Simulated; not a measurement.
# Ge2N2, HSE06: a self-consistent calculation at fixed positions

Program: an electronic-structure code (development build), plane waves with its own PAW datasets. The cell is a known structure type with other elements put in, then strained and with its atoms displaced. It was generated, and needn't be a real material.

## Input

Lengths are in Å, energies in eV and positions fractional. Keys for the starting density, mixing and convergence are left out.

```yaml
crystal:
  lattice:
    - [3.110733, -0.004551, 0.025253]
    - [-1.559308, 2.736237, -0.059468]
    - [0.041138, -0.088113, 5.10207]
  atoms:
    - { symbol: Ge, position: [0.673667, 0.335168, 0.994317] }
    - { symbol: Ge, position: [0.338122, 0.657373, 0.502537] }
    - { symbol: "N", position: [0.666692, 0.343488, 0.393002] }
    - { symbol: "N", position: [0.324098, 0.645485, 0.873495] }
kpoints:
  mp_grid: { grid: [5, 5, 2], shift: [0, 0, 0] }
magnetization:
  spin_polarized: false
scf:
  occupations: { method: fermi_dirac, width: 0.0277 }
hamiltonian:
  pseudopotentials: { kind: paw }
  xc: hse06
basis:
  ecutwfc: 420
```

## Result

The hybrid ran on the mesh above. Its free energy and density were then corrected to a 7×7×4 mesh, by adding the change that a PBE run showed between the two meshes.

- Free energy: -9355.1700 eV per cell, -2338.7925 eV per atom (its zero depends on the PAW datasets)
- Valence electrons: 38
- k-points at the start of the run: 26
- Spin: not polarised

Electrons near each atom are the smooth valence density's integral over a sphere (radii in Å: Ge 1.40, N 1.02). The spheres may overlap, only waves up to 11 Å⁻¹ are summed, and the values aren't ionic charges.

| Atom | Electrons |
|---|---|
| Ge 1 | 13.95 |
| Ge 2 | 14.23 |
| N 3 | 5.11 |
| N 4 | 5.15 |

Long-wave Fourier components of the smooth valence density, as its integral over the cell times exp(-iG·r), in electrons:

| h k l | d, Å | Re | Im |
|---|---|---|---|
| 0 0 1 | 5.099 | -0.34 | 1.00 |
| 0 1 0 | 2.733 | -13.3 | -0.35 |
| 1 -1 0 | 2.706 | -11.3 | 0.51 |
| 1 0 0 | 2.700 | -11.9 | 0.26 |
| 0 0 2 | 2.550 | 18.0 | 6.12 |
| 0 1 -1 | 2.444 | 3.26 | -10.5 |
| 1 -1 1 | 2.422 | -4.00 | -11.4 |
| 1 0 -1 | 2.389 | -2.36 | 11.1 |
| 1 0 1 | 2.384 | 3.85 | 10.7 |
| 0 1 1 | 2.375 | -2.49 | -11.3 |
| 1 -1 -1 | 2.360 | 2.41 | -10.6 |
| 0 1 -2 | 1.897 | -8.32 | 1.82 |
| 1 -1 2 | 1.885 | -6.26 | -1.80 |
| 1 0 -2 | 1.857 | -6.51 | 2.43 |

This state isn't known to be the ground state.
